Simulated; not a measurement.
# CdBr2, Hartree-Fock: a self-consistent calculation at fixed positions

Program: an electronic-structure code (development build), plane waves with its own PAW datasets. The cell is a known structure type with other elements put in, then strained and with its atoms displaced. It was generated, and needn't be a real material.

## Input

Lengths are in Å, energies in eV and positions fractional. Keys for the starting density, mixing and convergence are left out.

```yaml
crystal:
  lattice:
    - [1.258485, -3.79309, -0.015108]
    - [-0.022799, 2.076194, -3.423604]
    - [6.549884, -0.009443, 0.037497]
  atoms:
    - { symbol: Cd, position: [0.030393, 0.979903, 0.958101] }
    - { symbol: Br, position: [0.572422, 0.801661, 0.737264] }
    - { symbol: Br, position: [0.558554, 0.297635, 0.211421] }
kpoints:
  mp_grid: { grid: [4, 3, 2], shift: [0, 0, 0] }
magnetization:
  spin_polarized: false
scf:
  occupations: { method: fermi_dirac }
hamiltonian:
  pseudopotentials: { kind: paw }
  xc: hf
basis:
  ecutwfc: 420
```

## Result

The hybrid ran on the mesh above. Its free energy and density were then corrected to a 6×5×3 mesh, by adding the change that a PBE run showed between the two meshes.

- Free energy: -13688.0139 eV per cell, -4562.6713 eV per atom (its zero depends on the PAW datasets)
- Valence electrons: 34
- k-points at the start of the run: 14
- Spin: not polarised

Electrons near each atom are the smooth valence density's integral over a sphere (radii in Å: Cd 1.40, Br 1.40). The spheres may overlap, only waves up to 11 Å⁻¹ are summed, and the values aren't ionic charges.

| Atom | Electrons |
|---|---|
| Cd 1 | 18.59 |
| Br 2 | 6.26 |
| Br 3 | 6.21 |

Long-wave Fourier components of the smooth valence density, as its integral over the cell times exp(-iG·r), in electrons:

| h k l | d, Å | Re | Im |
|---|---|---|---|
| 0 0 1 | 6.119 | 18.0 | 4.71 |
| 0 1 0 | 3.436 | 14.5 | 1.80 |
| 1 0 1 | 3.423 | 13.6 | 1.27 |
| 1 -1 0 | 3.384 | 13.9 | -4.51 |
| 1 0 0 | 3.253 | 7.74 | 0.02 |
| 1 -1 1 | 3.249 | 7.48 | -1.18 |
| 0 1 1 | 3.247 | 6.51 | 6.39 |
| 0 0 2 | 3.059 | 6.25 | 5.02 |
| 0 1 -1 | 2.795 | 17.2 | -4.03 |
| 1 0 2 | 2.777 | 16.9 | 3.80 |
| 1 -1 -1 | 2.739 | 15.2 | -8.19 |
| 1 -1 2 | 2.535 | 10.8 | 2.27 |
| 1 0 -1 | 2.524 | 10.5 | -5.06 |
| 0 1 2 | 2.512 | 8.59 | 7.20 |

This state isn't known to be the ground state.
